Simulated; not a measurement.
# Sb2Co2Eu, PBE: a self-consistent calculation at fixed positions

Program: an electronic-structure code (development build), plane waves with its own PAW datasets. The cell is a known structure type with other elements put in, at an estimated volume. It was generated, and needn't be a real material.

## Input

Lengths are in Å, energies in eV and positions fractional. Keys for the starting density, mixing and convergence are left out.

```yaml
crystal:
  lattice:
    - [4.45098476, 0.0, 0.0]
    - [-2.22549189, 3.85466993, 0.0]
    - [0.0, 0.0, 7.46051205]
  atoms:
    - { symbol: Sb, position: [0.3333, 0.6667, 0.26] }
    - { symbol: Sb, position: [0.6667, 0.3333, 0.74] }
    - { symbol: Co, position: [0.3333, 0.6667, 0.62] }
    - { symbol: Co, position: [0.6667, 0.3333, 0.38] }
    - { symbol: Eu, position: [0.0, 0.0, 0.0] }
kpoints:
  mp_grid: { grid: [5, 5, 3], shift: [0.0, 0.0, 0.0] }
magnetization:
  spin_polarized: true
scf:
  occupations: { method: gaussian, width: 0.0442 }
hamiltonian:
  pseudopotentials: { kind: paw }
  xc: pbe
basis:
  ecutwfc: 420
```

## Result

- Free energy: -31988.1249 eV per cell, -6397.6250 eV per atom (its zero depends on the PAW datasets)
- Energy extrapolated to zero smearing: -31988.1221 eV per cell
- Valence electrons: 81
- k-points at the start of the run: 38 (the crystal's symmetry wasn't imposed)
- Spin: collinear
- Total spin moment of the cell: about 7.0 μB

Electrons near each atom are the smooth valence density's integral over a sphere (radii in Å: Sb 1.40, Co 1.39, Eu 1.40). The spheres may overlap, only waves up to 11 Å⁻¹ are summed, and the values aren't ionic charges. The spin moments are the program's own, from other spheres that don't overlap.

| Atom | Electrons | Spin moment, μB |
|---|---|---|
| Sb 1 | 13.21 | -0.01 |
| Sb 2 | 13.22 | -0.02 |
| Co 3 | 16.24 | 1.53 |
| Co 4 | 16.26 | -1.41 |
| Eu 5 | 14.78 | 6.74 |

Long-wave Fourier components of the smooth valence density, as its integral over the cell times exp(-iG·r), in electrons:

| h k l | d, Å | Re | Im |
|---|---|---|---|
| 0 0 1 | 7.460 | -10.0 | 0.00 |
| 0 1 0 | 3.855 | -12.9 | -0.01 |
| 1 0 0 | 3.855 | -12.9 | 0.01 |
| 1 -1 0 | 3.855 | -13.0 | -0.01 |
| 0 0 2 | 3.730 | -7.53 | 0.02 |
| 0 1 1 | 3.425 | 22.2 | 0.01 |
| 0 1 -1 | 3.425 | 19.9 | 0.01 |
| 1 0 1 | 3.425 | 19.9 | -0.01 |
| 1 0 -1 | 3.425 | 22.2 | -0.01 |
| 1 -1 1 | 3.425 | 22.2 | 0.01 |
| 1 -1 -1 | 3.425 | 19.9 | 0.01 |
| 0 1 2 | 2.681 | 34.6 | -0.01 |
| 0 1 -2 | 2.681 | -2.66 | 0.00 |
| 1 0 2 | 2.681 | -2.66 | 0.00 |

This state isn't known to be the ground state.
